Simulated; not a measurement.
# C2B4Li4Zr2Te2Ge2, r2SCAN: a self-consistent calculation at fixed positions

Program: an electronic-structure code (development build), plane waves with its own PAW datasets. The cell is a stack of two films. It was generated, and needn't be a real material.

## Input

Lengths are in Å, energies in eV and positions fractional. Keys for the starting density, mixing and convergence are left out.

```yaml
crystal:
  lattice:
    - [7.883028, 0.070447, -0.006052]
    - [0.035744, 3.760113, -0.003222]
    - [-0.006464, -0.006782, 8.333372]
  atoms:
    - { symbol: C, position: [0.730434, 0.801953, 0.054104] }
    - { symbol: C, position: [0.287439, 0.307073, 0.292946] }
    - { symbol: B, position: [0.556905, 0.068583, 0.061073] }
    - { symbol: B, position: [0.465837, 0.299762, 0.180317] }
    - { symbol: B, position: [0.56913, 0.574555, 0.05851] }
    - { symbol: B, position: [0.462272, 0.287366, 0.415268] }
    - { symbol: Li, position: [0.014436, 0.836817, 0.297393] }
    - { symbol: Li, position: [0.006248, 0.294305, 0.066713] }
    - { symbol: Li, position: [0.72469, 0.292287, 0.293972] }
    - { symbol: Li, position: [0.311817, 0.805169, 0.053355] }
    - { symbol: Zr, position: [0.131852, 0.628404, 0.603254] }
    - { symbol: Zr, position: [0.658281, 0.094954, 0.83201] }
    - { symbol: Te, position: [0.519745, 0.600294, 0.591544] }
    - { symbol: Te, position: [0.260883, 0.103044, 0.844964] }
    - { symbol: Ge, position: [0.881518, 0.118515, 0.581633] }
    - { symbol: Ge, position: [0.887806, 0.611466, 0.846194] }
kpoints:
  mp_grid: { grid: [3, 5, 2], shift: [0.0, 0.0, 0.0] }
magnetization:
  spin_polarized: false
scf:
  occupations: { method: fermi_dirac }
  lower_state_search: "off"
hamiltonian:
  pseudopotentials: { kind: paw }
  xc: r2scan
basis:
  ecutwfc: 500
```

## Result

- Free energy: -32928.8408 eV per cell, -2058.0526 eV per atom (its zero depends on the PAW datasets)
- Energy extrapolated to zero smearing: -32928.7507 eV per cell
- Valence electrons: 116
- k-points at the start of the run: 16
- Spin: not polarised

Electrons near each atom are the smooth valence density's integral over a sphere (radii in Å: C 1.06, B 1.15, Li 1.40, Zr 1.40, Te 1.40, Ge 1.40). The spheres may overlap, only waves up to 11 Å⁻¹ are summed, and the values aren't ionic charges.

| Atom | Electrons |
|---|---|
| C 1 | 3.96 |
| C 2 | 3.59 |
| B 3 | 3.71 |
| B 4 | 3.54 |
| B 5 | 3.41 |
| B 6 | 3.01 |
| Li 7 | 2.53 |
| Li 8 | 2.67 |
| Li 9 | 2.76 |
| Li 10 | 3.49 |
| Zr 11 | 9.97 |
| Zr 12 | 10.51 |
| Te 13 | 14.45 |
| Te 14 | 14.35 |
| Ge 15 | 13.03 |
| Ge 16 | 13.20 |

Long-wave Fourier components of the smooth valence density, as its integral over the cell times exp(-iG·r), in electrons:

| h k l | d, Å | Re | Im |
|---|---|---|---|
| 0 0 1 | 8.333 | -1.39 | 35.5 |
| 1 0 0 | 7.882 | -2.08 | 6.46 |
| 1 0 -1 | 5.731 | 1.86 | -5.96 |
| 1 0 1 | 5.722 | -6.40 | 8.05 |
| 0 0 2 | 4.167 | 2.19 | -3.12 |
| 2 0 0 | 3.941 | -0.20 | 6.04 |
| 0 1 0 | 3.760 | 0.42 | -3.19 |
| 1 0 -2 | 3.686 | -4.88 | -0.12 |
| 1 0 2 | 3.681 | 0.83 | 8.06 |
| 2 0 -1 | 3.565 | -12.2 | 4.45 |
| 2 0 1 | 3.561 | -18.6 | -4.42 |
| 0 1 -1 | 3.429 | 12.3 | -3.03 |
| 0 1 1 | 3.425 | 4.35 | 1.65 |
| 1 1 0 | 3.418 | 0.41 | 1.75 |

This state isn't known to be the ground state.
